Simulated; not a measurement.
# LiP2Ni2As, BLYP: a self-consistent calculation at fixed positions

Program: an electronic-structure code (development build), plane waves with its own PAW datasets. The cell is a crystal's, with a point defect. It was generated, and needn't be a real material.

## Input

Lengths are in Å, energies in eV and positions fractional. Keys for the starting density, mixing and convergence are left out.

```yaml
crystal:
  lattice:
    - [-0.077352, 4.159061, -0.130099]
    - [4.295011, -0.077352, 0.04698]
    - [2.051402, 2.199883, -5.136086]
  atoms:
    - { symbol: Li, position: [0.964436, 0.000893, 0.006606] }
    - { symbol: P, position: [0.368404, 0.393101, 0.224504] }
    - { symbol: P, position: [0.624473, 0.594629, 0.770988] }
    - { symbol: Ni, position: [0.75769, 0.264932, 0.486189] }
    - { symbol: Ni, position: [0.247424, 0.719881, 0.536081] }
    - { symbol: As, position: [0.974884, 0.521242, 0.962493] }
kpoints:
  mp_grid: { grid: [5, 5, 4], shift: [0.5, 0.5, 0.0] }
magnetization:
  spin_polarized: false
scf:
  occupations: { method: fermi_dirac }
  lower_state_search: "off"
hamiltonian:
  pseudopotentials: { kind: paw }
  xc: blyp
basis:
  ecutwfc: 420
```

## Result

- Free energy: -18284.7972 eV per cell, -3047.4662 eV per atom (its zero depends on the PAW datasets)
- Energy extrapolated to zero smearing: -18284.7318 eV per cell
- Valence electrons: 64
- k-points at the start of the run: 51
- Spin: not polarised

Electrons near each atom are the smooth valence density's integral over a sphere (radii in Å: Li 1.40, P 1.39, Ni 1.38, As 1.40). The spheres may overlap, only waves up to 11 Å⁻¹ are summed, and the values aren't ionic charges.

| Atom | Electrons |
|---|---|
| Li 1 | 3.23 |
| P 2 | 4.75 |
| P 3 | 5.02 |
| Ni 4 | 17.49 |
| Ni 5 | 17.75 |
| As 6 | 14.92 |

Long-wave Fourier components of the smooth valence density, as its integral over the cell times exp(-iG·r), in electrons:

| h k l | d, Å | Re | Im |
|---|---|---|---|
| 0 0 1 | 5.086 | -16.0 | 5.15 |
| 0 1 0 | 3.984 | -18.3 | 1.17 |
| 1 0 1 | 3.929 | 12.2 | 4.38 |
| 0 1 1 | 3.926 | -13.8 | -1.47 |
| 1 0 0 | 3.763 | 10.8 | 2.15 |
| 1 -1 0 | 3.038 | -31.6 | -0.83 |
| 1 1 1 | 2.932 | -31.4 | -0.94 |
| 1 0 2 | 2.709 | 3.59 | 7.01 |
| 0 1 -1 | 2.688 | 1.81 | 4.37 |
| 1 -1 1 | 2.680 | 19.1 | -7.70 |
| 0 1 2 | 2.635 | -1.11 | -3.51 |
| 1 1 2 | 2.574 | 18.9 | -6.76 |
| 1 0 -1 | 2.550 | 7.37 | -0.49 |
| 0 0 2 | 2.543 | 31.0 | 0.52 |

This state isn't known to be the ground state.
